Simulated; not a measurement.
# Mg4Bi4Ca2, a composed functional: a self-consistent calculation at fixed positions

Program: an electronic-structure code (development build), plane waves with its own PAW datasets. The cell is strained, with displaced atoms. It was generated, and needn't be a real material.

## Input

Lengths are in Å, energies in eV and positions fractional. Keys for the starting density, mixing and convergence are left out.

```yaml
crystal:
  lattice:
    - [7.285818, 4.249601, 0.085164]
    - [-2.429296, 4.250797, -0.037823]
    - [0.099846, -0.013266, 8.004196]
  atoms:
    - { symbol: Mg, position: [0.150435, 0.501641, 0.615755] }
    - { symbol: Mg, position: [0.684993, 0.991755, 0.624866] }
    - { symbol: Mg, position: [0.319778, 0.016592, 0.380823] }
    - { symbol: Mg, position: [0.85163, 0.510126, 0.355855] }
    - { symbol: Bi, position: [0.174776, 0.541166, 0.253605] }
    - { symbol: Bi, position: [0.667775, 0.9817, 0.236678] }
    - { symbol: Bi, position: [0.3139, 0.00896, 0.725868] }
    - { symbol: Bi, position: [0.824391, 0.517387, 0.76136] }
    - { symbol: Ca, position: [0.99533, 0.012042, 0.99261] }
    - { symbol: Ca, position: [0.498098, 0.483772, 0.006491] }
kpoints:
  mp_grid: { grid: [2, 4, 3], shift: [0.5, 0.5, 0.5] }
magnetization:
  spin_polarized: false
scf:
  occupations: { method: cold, width: 0.0785 }
  lower_state_search: "off"
hamiltonian:
  pseudopotentials: { kind: paw }
  xc: { exchange: rpw86, correlation: lda }
basis:
  ecutwfc: 420
```

## Result

- Free energy: -61825.9659 eV per cell, -6182.5966 eV per atom (its zero depends on the PAW datasets)
- Energy extrapolated to zero smearing: -61825.9659 eV per cell
- Valence electrons: 120
- k-points at the start of the run: 12
- Spin: not polarised

Electrons near each atom are the smooth valence density's integral over a sphere (radii in Å: Mg 1.40, Bi 1.40, Ca 1.40). The spheres may overlap, only waves up to 11 Å⁻¹ are summed, and the values aren't ionic charges.

| Atom | Electrons |
|---|---|
| Mg 1 | 8.88 |
| Mg 2 | 8.80 |
| Mg 3 | 8.90 |
| Mg 4 | 8.83 |
| Bi 5 | 13.09 |
| Bi 6 | 13.03 |
| Bi 7 | 13.06 |
| Bi 8 | 13.05 |
| Ca 9 | 8.34 |
| Ca 10 | 8.33 |

Long-wave Fourier components of the smooth valence density, as its integral over the cell times exp(-iG·r), in electrons:

| h k l | d, Å | Re | Im |
|---|---|---|---|
| 1 0 0 | 8.433 | 3.64 | -0.49 |
| 0 0 1 | 8.002 | -8.60 | -0.96 |
| 1 0 1 | 5.864 | -2.19 | 6.30 |
| 1 0 -1 | 5.747 | -0.51 | 3.61 |
| 0 1 0 | 4.895 | 0.33 | 3.78 |
| 1 1 0 | 4.250 | -22.9 | 1.77 |
| 1 -1 0 | 4.217 | -19.4 | -2.55 |
| 2 0 0 | 4.216 | -27.2 | -0.63 |
| 0 1 -1 | 4.205 | -4.66 | -2.61 |
| 0 1 1 | 4.147 | 1.08 | 0.41 |
| 0 0 2 | 4.001 | -27.5 | -3.01 |
| 1 -1 1 | 3.767 | 38.4 | 4.83 |
| 2 0 1 | 3.762 | 11.4 | -1.94 |
| 1 1 -1 | 3.759 | 8.32 | 1.01 |

This state isn't known to be the ground state.
